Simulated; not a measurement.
# H2Th, PBE: a self-consistent calculation at fixed positions

Program: an electronic-structure code (development build), plane waves with its own PAW datasets. The cell is a known structure type with other elements put in, then strained and with its atoms displaced. It was generated, and needn't be a real material.

## Input

Lengths are in Å, energies in eV and positions fractional. Keys for the starting density, mixing and convergence are left out.

```yaml
crystal:
  lattice:
    - [-0.032124, 2.730279, 2.710011]
    - [2.722474, -0.005184, 2.683071]
    - [2.743175, 2.724039, -0.025884]
  atoms:
    - { symbol: H, position: [0.277375, 0.270786, 0.170784] }
    - { symbol: H, position: [0.63373, 0.757646, 0.786086] }
    - { symbol: Th, position: [0.981, 0.039679, 0.005265] }
kpoints:
  mp_grid: { grid: [6, 6, 6], shift: [0.5, 0.0, 0.0] }
magnetization:
  spin_polarized: false
scf:
  occupations: { method: fermi_dirac, width: 0.1117 }
  lower_state_search: "off"
hamiltonian:
  pseudopotentials: { kind: paw }
  xc: pbe
basis:
  ecutwfc: 420
```

## Result

- Free energy: -13266.4507 eV per cell, -4422.1502 eV per atom (its zero depends on the PAW datasets)
- Energy extrapolated to zero smearing: -13266.4278 eV per cell
- Valence electrons: 14
- k-points at the start of the run: 108
- Spin: not polarised

Electrons near each atom are the smooth valence density's integral over a sphere (radii in Å: H 0.66, Th 1.40). The spheres may overlap, only waves up to 11 Å⁻¹ are summed, and the values aren't ionic charges.

| Atom | Electrons |
|---|---|
| H 1 | 0.71 |
| H 2 | 0.72 |
| Th 3 | 8.58 |

Long-wave Fourier components of the smooth valence density, as its integral over the cell times exp(-iG·r), in electrons:

| h k l | d, Å | Re | Im |
|---|---|---|---|
| 1 0 0 | 3.176 | 3.48 | 0.30 |
| 0 0 1 | 3.167 | 4.70 | -0.06 |
| 0 1 0 | 3.135 | 3.87 | -1.00 |
| 1 1 1 | 3.127 | 4.17 | -0.60 |
| 0 1 1 | 2.748 | 1.78 | -0.97 |
| 1 0 1 | 2.730 | 1.89 | -0.29 |
| 1 1 0 | 2.709 | 1.91 | -0.65 |
| 1 0 -1 | 1.948 | 1.54 | 0.24 |
| 1 -1 0 | 1.941 | 1.66 | 0.65 |
| 1 1 2 | 1.933 | 1.69 | 0.24 |
| 2 1 1 | 1.923 | 1.50 | 0.42 |
| 0 1 -1 | 1.923 | 1.68 | -0.37 |
| 1 2 1 | 1.911 | 1.65 | -0.11 |
| 1 -1 -1 | 1.665 | 0.64 | 0.18 |

This state isn't known to be the ground state.
